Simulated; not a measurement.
# Bi2O2Br2, r2SCAN: a self-consistent calculation at fixed positions

Program: an electronic-structure code (development build), plane waves with its own PAW datasets. The cell is a known structure type with other elements put in, at an estimated volume. It was generated, and needn't be a real material.

## Input

Lengths are in Å, energies in eV and positions fractional. Keys for the starting density, mixing and convergence are left out.

```yaml
crystal:
  lattice:
    - [3.978819, 0.0, 0.0]
    - [0.0, 3.978819, 0.0]
    - [0.0, 0.0, 7.538276]
  atoms:
    - { symbol: Bi, position: [0.0, 0.5, 0.171] }
    - { symbol: Bi, position: [0.5, 0.0, 0.829] }
    - { symbol: O, position: [0.0, 0.0, 0.0] }
    - { symbol: O, position: [0.5, 0.5, 0.0] }
    - { symbol: Br, position: [0.0, 0.5, 0.65] }
    - { symbol: Br, position: [0.5, 0.0, 0.35] }
kpoints:
  mp_grid: { grid: [5, 5, 3], shift: [0.0, 0.0, 0.5] }
magnetization:
  spin_polarized: false
scf:
  occupations: { method: fermi_dirac, width: 0.0648 }
  lower_state_search: "off"
hamiltonian:
  pseudopotentials: { kind: paw }
  xc: r2scan
basis:
  ecutwfc: 500
```

## Result

- Free energy: -31546.9892 eV per cell, -5257.8315 eV per atom (its zero depends on the PAW datasets)
- Energy extrapolated to zero smearing: -31546.9892 eV per cell
- Valence electrons: 56
- k-points at the start of the run: 12
- Spin: not polarised

Electrons near each atom are the smooth valence density's integral over a sphere (radii in Å: Bi 1.40, O 0.95, Br 1.40). The spheres may overlap, only waves up to 11 Å⁻¹ are summed, and the values aren't ionic charges.

| Atom | Electrons |
|---|---|
| Bi 1 | 12.54 |
| Bi 2 | 12.54 |
| O 3 | 5.65 |
| O 4 | 5.65 |
| Br 5 | 6.14 |
| Br 6 | 6.14 |

Long-wave Fourier components of the smooth valence density, as its integral over the cell times exp(-iG·r), in electrons:

| h k l | d, Å | Re | Im |
|---|---|---|---|
| 0 0 1 | 7.538 | 16.9 | 0.00 |
| 0 0 2 | 3.769 | -2.86 | 0.00 |
| 0 1 1 | 3.519 | 0.00 | 9.88 |
| 0 1 -1 | 3.519 | 0.00 | -9.88 |
| 1 0 1 | 3.519 | 0.00 | -9.88 |
| 1 0 -1 | 3.519 | 0.00 | 9.88 |
| 1 1 0 | 2.813 | -11.0 | 0.00 |
| 1 -1 0 | 2.813 | -11.0 | 0.00 |
| 0 1 2 | 2.736 | 0.00 | 16.3 |
| 0 1 -2 | 2.736 | 0.00 | -16.3 |
| 1 0 2 | 2.736 | 0.00 | -16.3 |
| 1 0 -2 | 2.736 | 0.00 | 16.3 |
| 1 1 1 | 2.636 | 4.38 | 0.00 |
| 1 1 -1 | 2.636 | 4.38 | 0.00 |

This state isn't known to be the ground state.
